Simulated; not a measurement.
# Ge2Hf2La, PBE: a self-consistent calculation at fixed positions

Program: an electronic-structure code (development build), plane waves with its own PAW datasets. The cell is disordered. It was generated, and needn't be a real material.

## Input

Lengths are in Å, energies in eV and positions fractional. Keys for the starting density, mixing and convergence are left out.

```yaml
crystal:
  lattice:
    - [4.460352, 0.088613, -0.167902]
    - [0.769941, 5.648946, -0.364917]
    - [0.545763, 0.55883, 5.41491]
  atoms:
    - { symbol: Ge, position: [0.352578, 0.443872, 0.222478] }
    - { symbol: Ge, position: [0.211587, 0.636663, 0.711596] }
    - { symbol: Hf, position: [0.78587, 0.732505, 0.335981] }
    - { symbol: Hf, position: [0.252117, 0.006994, 0.041314] }
    - { symbol: La, position: [0.738384, 0.229002, 0.642639] }
kpoints:
  mp_grid: { grid: [4, 3, 4], shift: [0.0, 0.5, 0.0] }
magnetization:
  spin_polarized: false
scf:
  occupations: { method: fermi_dirac }
  lower_state_search: "off"
hamiltonian:
  pseudopotentials: { kind: paw }
  xc: pbe
basis:
  ecutwfc: 420
```

## Result

- Free energy: -46281.7543 eV per cell, -9256.3509 eV per atom (its zero depends on the PAW datasets)
- Energy extrapolated to zero smearing: -46281.6583 eV per cell
- Valence electrons: 91
- k-points at the start of the run: 26
- Spin: not polarised

Electrons near each atom are the smooth valence density's integral over a sphere (radii in Å: Ge 1.40, Hf 1.40, La 1.40). The spheres may overlap, only waves up to 11 Å⁻¹ are summed, and the values aren't ionic charges.

| Atom | Electrons |
|---|---|
| Ge 1 | 12.90 |
| Ge 2 | 12.80 |
| Hf 3 | 23.84 |
| Hf 4 | 23.82 |
| La 5 | 8.26 |

Long-wave Fourier components of the smooth valence density, as its integral over the cell times exp(-iG·r), in electrons:

| h k l | d, Å | Re | Im |
|---|---|---|---|
| 0 1 0 | 5.637 | 1.56 | 18.9 |
| 0 0 1 | 5.455 | 4.53 | -19.3 |
| 1 0 0 | 4.402 | -0.25 | -14.4 |
| 0 1 1 | 4.005 | 29.9 | -9.69 |
| 0 1 -1 | 3.841 | 10.5 | -10.6 |
| 1 1 0 | 3.762 | -5.83 | 3.04 |
| 1 0 1 | 3.526 | 4.81 | -25.2 |
| 1 0 -1 | 3.334 | -12.5 | -33.7 |
| 1 -1 0 | 3.236 | 12.7 | -13.9 |
| 1 1 1 | 3.214 | 2.59 | 2.53 |
| 1 1 -1 | 2.991 | 6.42 | -39.0 |
| 0 2 0 | 2.819 | 2.69 | -9.07 |
| 1 -1 1 | 2.806 | -10.2 | -45.1 |
| 1 -1 -1 | 2.761 | 6.05 | 18.2 |

This state isn't known to be the ground state.
